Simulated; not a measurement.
# Sn2ZnSm6, PBE: a self-consistent calculation at fixed positions

Program: an electronic-structure code (development build), plane waves with its own PAW datasets. The cell is a known structure type with other elements put in, at an estimated volume. It was generated, and needn't be a real material.

## Input

Lengths are in Å, energies in eV and positions fractional. Keys for the starting density, mixing and convergence are left out.

```yaml
crystal:
  lattice:
    - [0.0, 5.90020804, 0.0]
    - [5.43149418, -2.95010402, 0.0]
    - [1.40981653, 0.0, -9.94318613]
  atoms:
    - { symbol: Sn, position: [0.14474, 0.28948, 0.75097], spin: 0.0 }
    - { symbol: Sn, position: [0.85526, 0.71052, 0.24903], spin: 0.0 }
    - { symbol: Zn, position: [0.0, 0.0, 0.0], spin: 0.0 }
    - { symbol: Sm, position: [0.4703, 0.9406, 0.7247], spin: 5.0 }
    - { symbol: Sm, position: [0.5297, 0.0594, 0.2753], spin: 5.0 }
    - { symbol: Sm, position: [0.2926, 0.5852, 0.0705], spin: 5.0 }
    - { symbol: Sm, position: [0.7074, 0.4148, 0.9295], spin: 5.0 }
    - { symbol: Sm, position: [0.1736, 0.3472, 0.4092], spin: 5.0 }
    - { symbol: Sm, position: [0.8264, 0.6528, 0.5908], spin: 5.0 }
kpoints:
  mp_grid: { grid: [4, 4, 2], shift: [0.0, 0.0, 0.0] }
magnetization:
  spin_polarized: true
scf:
  occupations: { method: fermi_dirac }
hamiltonian:
  pseudopotentials: { kind: paw }
  xc: pbe
basis:
  ecutwfc: 420
```

## Result

- Free energy: -64837.5311 eV per cell, -7204.1701 eV per atom (its zero depends on the PAW datasets)
- Energy extrapolated to zero smearing: -64836.7579 eV per cell
- Valence electrons: 136
- k-points at the start of the run: 14
- Spin: collinear
- Total spin moment of the cell: about 39.8 μB

Electrons near each atom are the smooth valence density's integral over a sphere (radii in Å: Sn 1.40, Zn 1.40, Sm 1.40). The spheres may overlap, only waves up to 11 Å⁻¹ are summed, and the values aren't ionic charges. The spin moments are the program's own, from other spheres that don't overlap.

| Atom | Electrons | Spin moment, μB |
|---|---|---|
| Sn 1 | 12.21 | -0.04 |
| Sn 2 | 12.21 | -0.04 |
| Zn 3 | 11.06 | 0.03 |
| Sm 4 | 13.73 | 6.07 |
| Sm 5 | 13.73 | 6.07 |
| Sm 6 | 13.78 | 6.04 |
| Sm 7 | 13.78 | 6.04 |
| Sm 8 | 13.73 | 6.06 |
| Sm 9 | 13.73 | 6.06 |

Long-wave Fourier components of the smooth valence density, as its integral over the cell times exp(-iG·r), in electrons:

| h k l | d, Å | Re | Im |
|---|---|---|---|
| 0 0 1 | 9.943 | 8.87 | 0.00 |
| 0 1 0 | 5.378 | -7.96 | 0.00 |
| 1 0 0 | 5.173 | 4.81 | 0.00 |
| 1 -1 0 | 5.173 | 4.81 | 0.00 |
| 0 1 1 | 5.035 | 6.95 | 0.00 |
| 0 0 2 | 4.972 | -9.74 | 0.00 |
| 1 0 1 | 4.721 | -0.73 | 0.00 |
| 1 -1 -1 | 4.721 | -0.73 | 0.00 |
| 0 1 -1 | 4.475 | -7.50 | 0.00 |
| 1 0 -1 | 4.467 | -1.27 | 0.00 |
| 1 -1 1 | 4.467 | -1.27 | 0.00 |
| 0 1 2 | 3.936 | 5.80 | 0.00 |
| 1 0 2 | 3.712 | 17.7 | 0.00 |
| 1 -1 -2 | 3.712 | 17.7 | 0.00 |

This state isn't known to be the ground state. An open f shell has many self-consistent states, and a run often ends in a higher one.
